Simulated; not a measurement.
# Mg2Cu2O2, r2SCAN: a self-consistent calculation at fixed positions

Program: an electronic-structure code (development build), plane waves with its own PAW datasets. The cell is a known structure type with other elements put in, at an estimated volume. It was generated, and needn't be a real material.

## Input

Lengths are in Å, energies in eV and positions fractional. Keys for the starting density, mixing and convergence are left out.

```yaml
crystal:
  lattice:
    - [3.417167, 0.0, 0.0]
    - [0.0, 3.417167, 0.0]
    - [0.0, 0.0, 5.671624]
  atoms:
    - { symbol: Mg, position: [0.0, 0.5, 0.2077] }
    - { symbol: Mg, position: [0.5, 0.0, 0.7923] }
    - { symbol: Cu, position: [0.0, 0.5, 0.6524] }
    - { symbol: Cu, position: [0.5, 0.0, 0.3476] }
    - { symbol: O, position: [0.0, 0.0, 0.0] }
    - { symbol: O, position: [0.5, 0.5, 0.0] }
kpoints:
  mp_grid: { grid: [5, 5, 3], shift: [0.0, 0.0, 0.5] }
magnetization:
  spin_polarized: false
scf:
  occupations: { method: gaussian, width: 0.0819 }
  lower_state_search: "off"
hamiltonian:
  pseudopotentials: { kind: paw }
  xc: r2scan
total_charge: 1
basis:
  ecutwfc: 500
```

## Result

- Free energy: -18261.8490 eV per cell, -3043.6415 eV per atom (its zero depends on the PAW datasets)
- Energy extrapolated to zero smearing: -18261.8422 eV per cell
- Valence electrons: 69
- k-points at the start of the run: 12
- Spin: not polarised

Electrons near each atom are the smooth valence density's integral over a sphere (radii in Å: Mg 1.40, Cu 1.40, O 0.95). The spheres may overlap, only waves up to 11 Å⁻¹ are summed, and the values aren't ionic charges.

| Atom | Electrons |
|---|---|
| Mg 1 | 9.66 |
| Mg 2 | 9.66 |
| Cu 3 | 18.18 |
| Cu 4 | 18.18 |
| O 5 | 5.60 |
| O 6 | 5.60 |

Long-wave Fourier components of the smooth valence density, as its integral over the cell times exp(-iG·r), in electrons:

| h k l | d, Å | Re | Im |
|---|---|---|---|
| 0 0 1 | 5.672 | -4.28 | 0.00 |
| 0 1 1 | 2.927 | 0.00 | -9.89 |
| 0 1 -1 | 2.927 | 0.00 | 9.89 |
| 1 0 1 | 2.927 | 0.00 | 9.89 |
| 1 0 -1 | 2.927 | 0.00 | -9.89 |
| 0 0 2 | 2.836 | -12.5 | 0.00 |
| 1 1 0 | 2.416 | -31.3 | 0.00 |
| 1 -1 0 | 2.416 | -31.3 | 0.00 |
| 1 1 1 | 2.223 | 17.9 | 0.00 |
| 1 1 -1 | 2.223 | 17.9 | 0.00 |
| 1 -1 1 | 2.223 | 17.9 | 0.00 |
| 1 -1 -1 | 2.223 | 17.9 | 0.00 |
| 0 1 2 | 2.182 | 0.00 | 29.2 |
| 0 1 -2 | 2.182 | 0.00 | -29.2 |

This state isn't known to be the ground state.
